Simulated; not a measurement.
# Co2O4, r2SCAN: a self-consistent calculation at fixed positions

Program: an electronic-structure code (development build), plane waves with its own PAW datasets. The cell is a known structure type with other elements put in, at an estimated volume. It was generated, and needn't be a real material.

## Input

Lengths are in Å, energies in eV and positions fractional. Keys for the starting density, mixing and convergence are left out.

```yaml
crystal:
  lattice:
    - [4.36672023, 0.0, 0.0]
    - [0.0, 4.36672023, 0.0]
    - [0.0, 0.0, 2.87047087]
  atoms:
    - { symbol: Co, position: [0.0, 0.0, 0.0], spin: 3.0 }
    - { symbol: Co, position: [0.5, 0.5, 0.5], spin: 3.0 }
    - { symbol: O, position: [0.304, 0.304, 0.0] }
    - { symbol: O, position: [0.696, 0.696, 0.0] }
    - { symbol: O, position: [0.804, 0.196, 0.5] }
    - { symbol: O, position: [0.196, 0.804, 0.5] }
kpoints:
  mp_grid: { grid: [4, 4, 6], shift: [0.5, 0.5, 0.5] }
magnetization:
  spin_polarized: true
scf:
  occupations: { method: fermi_dirac }
hamiltonian:
  pseudopotentials: { kind: paw }
  xc: r2scan
basis:
  ecutwfc: 500
```

## Result

- Free energy: -12533.5659 eV per cell, -2088.9277 eV per atom (its zero depends on the PAW datasets)
- Energy extrapolated to zero smearing: -12533.5373 eV per cell
- Valence electrons: 58
- k-points at the start of the run: 9
- Spin: collinear
- Total spin moment of the cell: about 2.0 μB

Electrons near each atom are the smooth valence density's integral over a sphere (radii in Å: Co 1.39, O 0.95). The spheres may overlap, only waves up to 11 Å⁻¹ are summed, and the values aren't ionic charges. The spin moments are the program's own, from other spheres that don't overlap.

| Atom | Electrons | Spin moment, μB |
|---|---|---|
| Co 1 | 18.00 | 0.55 |
| Co 2 | 18.00 | 0.55 |
| O 3 | 5.67 | 0.21 |
| O 4 | 5.67 | 0.21 |
| O 5 | 5.67 | 0.21 |
| O 6 | 5.67 | 0.21 |

Long-wave Fourier components of the smooth valence density, as the integral over the cell of the density times exp(-iG·r), in electrons:

| h k l | d, Å | Re | Im |
|---|---|---|---|
| 1 1 0 | 3.088 | 26.9 | 0.00 |
| 1 -1 0 | 3.088 | 26.9 | 0.00 |
| 0 1 1 | 2.399 | 16.8 | 0.00 |
| 0 1 -1 | 2.399 | 16.8 | 0.00 |
| 1 0 1 | 2.399 | 16.8 | 0.00 |
| 1 0 -1 | 2.399 | 16.8 | 0.00 |
| 0 2 0 | 2.183 | 10.1 | 0.00 |
| 2 0 0 | 2.183 | 10.1 | 0.00 |
| 1 1 1 | 2.102 | -11.3 | 0.00 |
| 1 1 -1 | 2.102 | -11.3 | 0.00 |
| 1 -1 1 | 2.102 | 11.3 | 0.00 |
| 1 -1 -1 | 2.102 | 11.3 | 0.00 |
| 1 2 0 | 1.953 | 6.90 | 0.00 |
| 1 -2 0 | 1.953 | -6.90 | 0.00 |

This state isn't known to be the ground state.
